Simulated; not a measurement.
# O8Cd4Sn2, a composed functional: a self-consistent calculation at fixed positions

Program: an electronic-structure code (development build), plane waves with its own PAW datasets. The cell is strained, with displaced atoms. It was generated, and needn't be a real material.

## Input

Lengths are in Å, energies in eV and positions fractional. Keys for the starting density, mixing and convergence are left out.

```yaml
crystal:
  lattice:
    - [5.484319, 0.010409, 0.001564]
    - [0.018558, 9.735419, 0.027068]
    - [0.0009, 0.008741, 3.15282]
  atoms:
    - { symbol: O, position: [0.371483, 0.31896, 0.976259] }
    - { symbol: O, position: [0.639231, 0.693275, 0.99903] }
    - { symbol: O, position: [0.885541, 0.202925, 0.999307] }
    - { symbol: O, position: [0.138335, 0.805434, 0.009356] }
    - { symbol: Cd, position: [0.043675, 0.328193, 0.4681] }
    - { symbol: Cd, position: [0.948685, 0.685056, 0.496872] }
    - { symbol: Cd, position: [0.556674, 0.182428, 0.494182] }
    - { symbol: Cd, position: [0.43234, 0.821999, 0.506487] }
    - { symbol: Sn, position: [0.986295, 0.997743, 0.012019] }
    - { symbol: Sn, position: [0.498863, 0.49755, 0.00493] }
    - { symbol: O, position: [0.190945, 0.042729, 0.498101] }
    - { symbol: O, position: [0.783173, 0.948726, 0.512616] }
    - { symbol: O, position: [0.716109, 0.453596, 0.50795] }
    - { symbol: O, position: [0.296629, 0.551972, 0.476405] }
kpoints:
  mp_grid: { grid: [4, 2, 6], shift: [0.5, 0.5, 0.5] }
magnetization:
  spin_polarized: false
scf:
  occupations: { method: fermi_dirac, width: 0.1283 }
  lower_state_search: "off"
hamiltonian:
  pseudopotentials: { kind: paw }
  xc: { exchange: slater, correlation: vwn5 }
basis:
  ecutwfc: 420
```

## Result

- Free energy: -48674.0134 eV per cell, -3476.7152 eV per atom (its zero depends on the PAW datasets)
- Energy extrapolated to zero smearing: -48674.0121 eV per cell
- Valence electrons: 156
- k-points at the start of the run: 24
- Spin: not polarised

Electrons near each atom are the smooth valence density's integral over a sphere (radii in Å: O 0.95, Cd 1.40, Sn 1.40). The spheres may overlap, only waves up to 11 Å⁻¹ are summed, and the values aren't ionic charges.

| Atom | Electrons |
|---|---|
| O 1 | 5.73 |
| O 2 | 5.65 |
| O 3 | 5.67 |
| O 4 | 5.70 |
| Cd 5 | 18.88 |
| Cd 6 | 18.82 |
| Cd 7 | 18.68 |
| Cd 8 | 18.80 |
| Sn 9 | 13.18 |
| Sn 10 | 13.34 |
| O 11 | 5.74 |
| O 12 | 5.74 |
| O 13 | 5.74 |
| O 14 | 5.75 |

Long-wave Fourier components of the smooth valence density, as its integral over the cell times exp(-iG·r), in electrons:

| h k l | d, Å | Re | Im |
|---|---|---|---|
| 0 1 0 | 9.735 | -1.16 | 1.05 |
| 1 0 0 | 5.484 | 1.80 | 0.60 |
| 0 2 0 | 4.868 | -19.2 | 4.19 |
| 1 1 0 | 4.786 | 7.93 | 0.63 |
| 1 -1 0 | 4.771 | 2.62 | -0.21 |
| 1 2 0 | 3.647 | 13.7 | 0.72 |
| 1 -2 0 | 3.634 | -14.9 | -0.94 |
| 0 3 0 | 3.245 | 1.28 | -1.95 |
| 0 0 1 | 3.153 | -38.6 | -3.55 |
| 0 1 1 | 3.004 | -2.60 | 0.53 |
| 0 1 -1 | 2.994 | 1.50 | -2.22 |
| 1 3 0 | 2.797 | 53.0 | -1.15 |
| 1 -3 0 | 2.788 | 55.8 | 4.58 |
| 2 0 0 | 2.742 | 38.1 | 3.15 |

This state isn't known to be the ground state.
